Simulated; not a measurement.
# Rh4Sb12, r2SCAN: a self-consistent calculation at fixed positions

Program: an electronic-structure code (development build), plane waves with its own PAW datasets. The cell is a known structure type with other elements put in, at an estimated volume. It was generated, and needn't be a real material.

## Input

Lengths are in Å, energies in eV and positions fractional. Keys for the starting density, mixing and convergence are left out.

```yaml
crystal:
  lattice:
    - [-4.574552, 4.574552, 4.574552]
    - [4.574552, -4.574552, 4.574552]
    - [4.574552, 4.574552, -4.574552]
  atoms:
    - { symbol: Rh, position: [0.5, 0.5, 0.5] }
    - { symbol: Rh, position: [0.0, 0.0, 0.5] }
    - { symbol: Rh, position: [0.5, 0.0, 0.0] }
    - { symbol: Rh, position: [0.0, 0.5, 0.0] }
    - { symbol: Sb, position: [0.4945, 0.1538, 0.3407] }
    - { symbol: Sb, position: [0.8131, 0.1538, 0.6593] }
    - { symbol: Sb, position: [0.5055, 0.8462, 0.6593] }
    - { symbol: Sb, position: [0.1869, 0.8462, 0.3407] }
    - { symbol: Sb, position: [0.3407, 0.4945, 0.1538] }
    - { symbol: Sb, position: [0.6593, 0.8131, 0.1538] }
    - { symbol: Sb, position: [0.6593, 0.5055, 0.8462] }
    - { symbol: Sb, position: [0.3407, 0.1869, 0.8462] }
    - { symbol: Sb, position: [0.1538, 0.3407, 0.4945] }
    - { symbol: Sb, position: [0.1538, 0.6593, 0.8131] }
    - { symbol: Sb, position: [0.8462, 0.6593, 0.5055] }
    - { symbol: Sb, position: [0.8462, 0.3407, 0.1869] }
kpoints:
  mp_grid: { grid: [3, 3, 3], shift: [0.5, 0.5, 0.5] }
magnetization:
  spin_polarized: false
scf:
  occupations: { method: fermi_dirac }
  lower_state_search: "off"
hamiltonian:
  pseudopotentials: { kind: paw }
  xc: r2scan
basis:
  ecutwfc: 500
```

## Result

- Free energy: -103657.2826 eV per cell, -6478.5802 eV per atom (its zero depends on the PAW datasets)
- Energy extrapolated to zero smearing: -103657.2773 eV per cell
- Valence electrons: 248
- k-points at the start of the run: 4
- Spin: not polarised

Electrons near each atom are the smooth valence density's integral over a sphere (radii in Å: Rh 1.40, Sb 1.40). The spheres may overlap, only waves up to 11 Å⁻¹ are summed, and the values aren't ionic charges.

| Atom | Electrons |
|---|---|
| Rh 1 | 16.63 |
| Rh 2 | 16.63 |
| Rh 3 | 16.63 |
| Rh 4 | 16.63 |
| Sb 5 | 13.21 |
| Sb 6 | 13.21 |
| Sb 7 | 13.21 |
| Sb 8 | 13.21 |
| Sb 9 | 13.21 |
| Sb 10 | 13.21 |
| Sb 11 | 13.21 |
| Sb 12 | 13.21 |
| Sb 13 | 13.21 |
| Sb 14 | 13.21 |
| Sb 15 | 13.21 |
| Sb 16 | 13.21 |

Long-wave Fourier components of the smooth valence density, as its integral over the cell times exp(-iG·r), in electrons:

| h k l | d, Å | Re | Im |
|---|---|---|---|
| 0 0 1 | 6.469 | -14.5 | 0.00 |
| 0 1 0 | 6.469 | -14.5 | 0.00 |
| 0 1 -1 | 6.469 | -14.5 | 0.00 |
| 1 0 0 | 6.469 | -14.5 | 0.00 |
| 1 0 -1 | 6.469 | -14.5 | 0.00 |
| 1 -1 0 | 6.469 | -14.5 | 0.00 |
| 1 1 -1 | 4.575 | -44.9 | 0.00 |
| 1 -1 1 | 4.575 | -44.9 | 0.00 |
| 1 -1 -1 | 4.575 | -44.9 | 0.00 |
| 0 1 1 | 3.735 | -14.7 | 0.00 |
| 0 1 -2 | 3.735 | -14.7 | 0.00 |
| 1 0 1 | 3.735 | -14.7 | 0.00 |
| 1 0 -2 | 3.735 | -14.7 | 0.00 |
| 1 -2 0 | 3.735 | -14.7 | 0.00 |

This state isn't known to be the ground state.
